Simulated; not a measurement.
# K2ScF6Na, PBE: a self-consistent calculation at fixed positions

Program: an electronic-structure code (development build), plane waves with its own PAW datasets. The cell matches entry 4344485 of the Crystallography Open Database, at 0.983 times its volume per atom.

## Input

Lengths are in Å, energies in eV and positions fractional. Keys for the starting density, mixing and convergence are left out.

```yaml
crystal:
  lattice:
    - [0.0, 4.211147, 4.211147]
    - [4.211147, 0.0, 4.211147]
    - [4.211147, 4.211147, 0.0]
  atoms:
    - { symbol: K, position: [0.25, 0.25, 0.25] }
    - { symbol: K, position: [0.75, 0.75, 0.75] }
    - { symbol: Sc, position: [0.0, 0.0, 0.0] }
    - { symbol: F, position: [0.7658, 0.2342, 0.2342] }
    - { symbol: F, position: [0.2342, 0.7658, 0.2342] }
    - { symbol: F, position: [0.2342, 0.7658, 0.7658] }
    - { symbol: F, position: [0.7658, 0.2342, 0.7658] }
    - { symbol: F, position: [0.2342, 0.2342, 0.7658] }
    - { symbol: F, position: [0.7658, 0.7658, 0.2342] }
    - { symbol: Na, position: [0.5, 0.5, 0.5] }
kpoints:
  mp_grid: { grid: [4, 4, 4], shift: [0.0, 0.0, 0.0] }
magnetization:
  spin_polarized: false
scf:
  occupations: { method: fermi_dirac }
  lower_state_search: "off"
hamiltonian:
  pseudopotentials: { kind: paw }
  xc: pbe
basis:
  ecutwfc: 420
```

## Result

- Free energy: -11564.2657 eV per cell, -1156.4266 eV per atom (its zero depends on the PAW datasets)
- Energy extrapolated to zero smearing: -11564.2657 eV per cell
- Valence electrons: 80
- k-points at the start of the run: 8
- Spin: not polarised

Electrons near each atom are the smooth valence density's integral over a sphere (radii in Å: K 1.40, Sc 1.40, F 0.96, Na 1.40). The spheres may overlap, only waves up to 11 Å⁻¹ are summed, and the values aren't ionic charges.

| Atom | Electrons |
|---|---|
| K 1 | 7.80 |
| K 2 | 7.80 |
| Sc 3 | 10.57 |
| F 4 | 6.74 |
| F 5 | 6.74 |
| F 6 | 6.74 |
| F 7 | 6.74 |
| F 8 | 6.74 |
| F 9 | 6.74 |
| Na 10 | 8.53 |

Long-wave Fourier components of the smooth valence density, as its integral over the cell times exp(-iG·r), in electrons:

| h k l | d, Å | Re | Im |
|---|---|---|---|
| 0 0 1 | 4.863 | 4.50 | 0.00 |
| 0 1 0 | 4.863 | 4.50 | 0.00 |
| 1 0 0 | 4.863 | 4.50 | 0.00 |
| 1 1 1 | 4.863 | 4.50 | 0.00 |
| 0 1 1 | 4.211 | 15.4 | 0.00 |
| 1 0 1 | 4.211 | 15.4 | 0.00 |
| 1 1 0 | 4.211 | 15.4 | 0.00 |
| 0 1 -1 | 2.978 | 12.3 | 0.00 |
| 1 0 -1 | 2.978 | 12.3 | 0.00 |
| 1 1 2 | 2.978 | 12.3 | 0.00 |
| 1 2 1 | 2.978 | 12.3 | 0.00 |
| 1 -1 0 | 2.978 | 12.3 | 0.00 |
| 2 1 1 | 2.978 | 12.3 | 0.00 |
| 0 1 2 | 2.539 | -1.72 | 0.00 |

This state isn't known to be the ground state.
